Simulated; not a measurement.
# F6CdPtHg, LDA: a self-consistent calculation at fixed positions

Program: an electronic-structure code (development build), plane waves with its own PAW datasets. The cell is a crystal's, with a point defect. It was generated, and needn't be a real material.

## Input

Lengths are in Å, energies in eV and positions fractional. Keys for the starting density, mixing and convergence are left out.

```yaml
crystal:
  lattice:
    - [5.611906, -0.007721, 0.004106]
    - [-2.812639, 4.866926, 0.012524]
    - [-2.804271, 1.640912, 5.365382]
  atoms:
    - { symbol: F, position: [0.255316, 0.095235, 0.794848] }
    - { symbol: F, position: [0.917191, 0.381186, 0.775134] }
    - { symbol: F, position: [0.630316, 0.736088, 0.803591] }
    - { symbol: F, position: [0.755121, 0.912121, 0.211218] }
    - { symbol: F, position: [0.084737, 0.61035, 0.213251] }
    - { symbol: F, position: [0.361016, 0.249742, 0.205422] }
    - { symbol: Cd, position: [0.498688, 0.502418, 0.496569] }
    - { symbol: Pt, position: [0.992795, 0.997993, 0.00183] }
    - { symbol: Hg, position: [0.678883, 0.322081, 0.074234] }
kpoints:
  mp_grid: { grid: [4, 4, 4], shift: [0.0, 0.5, 0.5] }
magnetization:
  spin_polarized: false
scf:
  occupations: { method: cold, width: 0.1014 }
  lower_state_search: "off"
hamiltonian:
  pseudopotentials: { kind: paw }
  xc: lda
basis:
  ecutwfc: 420
```

## Result

- Free energy: -38641.1769 eV per cell, -4293.4641 eV per atom (its zero depends on the PAW datasets)
- Energy extrapolated to zero smearing: -38641.1776 eV per cell
- Valence electrons: 100
- k-points at the start of the run: 32
- Spin: not polarised

Electrons near each atom are the smooth valence density's integral over a sphere (radii in Å: F 0.96, Cd 1.40, Pt 1.40, Hg 1.40). The spheres may overlap, only waves up to 11 Å⁻¹ are summed, and the values aren't ionic charges.

| Atom | Electrons |
|---|---|
| F 1 | 6.62 |
| F 2 | 6.60 |
| F 3 | 6.65 |
| F 4 | 6.66 |
| F 5 | 6.66 |
| F 6 | 6.68 |
| Cd 7 | 18.46 |
| Pt 8 | 16.96 |
| Hg 9 | 18.65 |

Long-wave Fourier components of the smooth valence density, as its integral over the cell times exp(-iG·r), in electrons:

| h k l | d, Å | Re | Im |
|---|---|---|---|
| 0 0 1 | 5.362 | 22.6 | -8.05 |
| 1 -1 -1 | 4.660 | -3.57 | -15.0 |
| 1 0 0 | 4.653 | -6.70 | 14.6 |
| 0 1 0 | 4.647 | -8.84 | -14.5 |
| 0 1 1 | 4.173 | 20.5 | -9.36 |
| 1 -1 0 | 4.161 | 23.8 | -11.0 |
| 1 0 -1 | 4.149 | 19.6 | 10.0 |
| 1 0 1 | 3.104 | 21.8 | 12.9 |
| 1 -1 -2 | 3.103 | 26.0 | -13.5 |
| 0 1 -1 | 3.090 | 22.9 | -12.1 |
| 1 -2 -1 | 2.811 | 19.8 | 4.23 |
| 2 -1 -1 | 2.806 | 19.9 | 4.38 |
| 1 1 0 | 2.804 | 18.3 | 0.13 |
| 0 1 2 | 2.691 | -14.5 | -1.24 |

This state isn't known to be the ground state.
